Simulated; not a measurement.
# K2IrBr6, r2SCAN with spin-orbit coupling: a self-consistent calculation at fixed positions

Program: an electronic-structure code (development build), plane waves with its own PAW datasets. The cell is a known structure type with other elements put in, at an estimated volume. It was generated, and needn't be a real material.

## Input

Lengths are in Å, energies in eV and positions fractional. Keys for the starting density, mixing and convergence are left out.

```yaml
crystal:
  lattice:
    - [0.0, 5.114507, 5.114507]
    - [5.114507, 0.0, 5.114507]
    - [5.114507, 5.114507, 0.0]
  atoms:
    - { symbol: K, position: [0.25, 0.25, 0.25] }
    - { symbol: K, position: [0.75, 0.75, 0.75] }
    - { symbol: Ir, position: [0.0, 0.0, 0.0] }
    - { symbol: Br, position: [0.756, 0.244, 0.244] }
    - { symbol: Br, position: [0.244, 0.756, 0.244] }
    - { symbol: Br, position: [0.244, 0.756, 0.756] }
    - { symbol: Br, position: [0.756, 0.244, 0.756] }
    - { symbol: Br, position: [0.244, 0.244, 0.756] }
    - { symbol: Br, position: [0.756, 0.756, 0.244] }
kpoints:
  mp_grid: { grid: [3, 3, 3], shift: [0.0, 0.0, 0.0] }
magnetization:
  noncollinear: true
  spin_orbit: true
scf:
  occupations: { method: fermi_dirac }
hamiltonian:
  pseudopotentials: { kind: paw_fr }
  xc: r2scan
basis:
  ecutwfc: 500
```

## Result

- Free energy: -31754.5030 eV per cell, -3528.2781 eV per atom (its zero depends on the PAW datasets)
- Energy extrapolated to zero smearing: -31754.4375 eV per cell
- Valence electrons: 77
- k-points at the start of the run: 4
- Spin: spinor wavefunctions, with every site's spin moment under 0.01 μB

Electrons near each atom are the smooth valence density's integral over a sphere (radii in Å: K 1.40, Ir 1.40, Br 1.40). The spheres may overlap, only waves up to 11 Å⁻¹ are summed, and the values aren't ionic charges.

| Atom | Electrons |
|---|---|
| K 1 | 7.79 |
| K 2 | 7.79 |
| Ir 3 | 15.86 |
| Br 4 | 6.12 |
| Br 5 | 6.12 |
| Br 6 | 6.12 |
| Br 7 | 6.12 |
| Br 8 | 6.12 |
| Br 9 | 6.12 |

Long-wave Fourier components of the smooth valence density, as its integral over the cell times exp(-iG·r), in electrons:

| h k l | d, Å | Re | Im |
|---|---|---|---|
| 0 0 1 | 5.906 | 15.8 | 0.00 |
| 0 1 0 | 5.906 | 15.8 | 0.00 |
| 1 0 0 | 5.906 | 15.8 | 0.00 |
| 1 1 1 | 5.906 | 15.8 | 0.00 |
| 0 1 1 | 5.114 | 10.1 | 0.00 |
| 1 0 1 | 5.114 | 10.1 | 0.00 |
| 1 1 0 | 5.114 | 10.1 | 0.00 |
| 0 1 -1 | 3.616 | 15.3 | 0.00 |
| 1 0 -1 | 3.616 | 15.3 | 0.00 |
| 1 1 2 | 3.616 | 15.3 | 0.00 |
| 1 2 1 | 3.616 | 15.3 | 0.00 |
| 1 -1 0 | 3.616 | 15.3 | 0.00 |
| 2 1 1 | 3.616 | 15.3 | 0.00 |
| 0 1 2 | 3.084 | 9.91 | 0.00 |

This state isn't known to be the ground state.
